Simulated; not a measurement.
# Ti2O4, a composed functional: a self-consistent calculation at fixed positions

Program: an electronic-structure code (development build), plane waves with its own PAW datasets. The cell is strained, with displaced atoms. It was generated, and needn't be a real material.

## Input

Lengths are in Å, energies in eV and positions fractional. Keys for the starting density, mixing and convergence are left out.

```yaml
crystal:
  lattice:
    - [-1.81850874, 1.88516326, 4.52831849]
    - [1.89827297, -1.91767846, 4.57294691]
    - [1.79681836, 1.89598808, -4.54124251]
  atoms:
    - { symbol: Ti, position: [0.99283491, 0.99928971, 0.99372733] }
    - { symbol: Ti, position: [0.74122471, 0.25870931, 0.50034748] }
    - { symbol: O, position: [0.17676368, 0.1729807, 0.9933137] }
    - { symbol: O, position: [0.92206183, 0.42994576, 0.50031968] }
    - { symbol: O, position: [0.56975182, 0.07785999, 0.50351969] }
    - { symbol: O, position: [0.81865499, 0.82128863, 0.00032177] }
kpoints:
  mp_grid: { grid: [5, 5, 7], shift: [0.0, 0.0, 0.5] }
magnetization:
  spin_polarized: false
scf:
  occupations: { method: fermi_dirac, width: 0.0862 }
  lower_state_search: "off"
hamiltonian:
  pseudopotentials: { kind: paw }
  xc:
    exchange: { pbe: { weight: 1.0, kappa: 0.811, mu: 0.1663 } }
    correlation: pbe
basis:
  ecutwfc: 420
```

## Result

- Free energy: -7221.6495 eV per cell, -1203.6082 eV per atom (its zero depends on the PAW datasets)
- Energy extrapolated to zero smearing: -7221.6495 eV per cell
- Valence electrons: 48
- k-points at the start of the run: 88
- Spin: not polarised

Electrons near each atom are the smooth valence density's integral over a sphere (radii in Å: Ti 1.40, O 0.95). The spheres may overlap, only waves up to 11 Å⁻¹ are summed, and the values aren't ionic charges.

| Atom | Electrons |
|---|---|
| Ti 1 | 13.71 |
| Ti 2 | 13.95 |
| O 3 | 5.98 |
| O 4 | 6.04 |
| O 5 | 5.99 |
| O 6 | 6.01 |

Long-wave Fourier components of the smooth valence density, as its integral over the cell times exp(-iG·r), in electrons:

| h k l | d, Å | Re | Im |
|---|---|---|---|
| 1 1 -1 | 4.550 | -0.26 | 0.06 |
| 0 1 -1 | 3.500 | 12.7 | 12.0 |
| 1 0 0 | 3.483 | 11.6 | 12.8 |
| 0 1 0 | 3.444 | 11.8 | -12.2 |
| 1 0 -1 | 3.403 | 12.5 | -12.1 |
| 1 -1 0 | 2.658 | 0.04 | -0.91 |
| 0 0 1 | 2.627 | -0.01 | 0.53 |
| 1 2 -2 | 2.374 | -1.80 | 1.34 |
| 1 2 -1 | 2.365 | -1.31 | -1.72 |
| 2 1 -1 | 2.358 | -1.45 | 1.69 |
| 2 1 -2 | 2.325 | -1.41 | -1.49 |
| 0 2 -1 | 2.312 | 2.49 | -0.70 |
| 1 1 0 | 2.283 | 2.56 | 0.14 |
| 2 0 -1 | 2.278 | 2.22 | 0.61 |

This state isn't known to be the ground state.
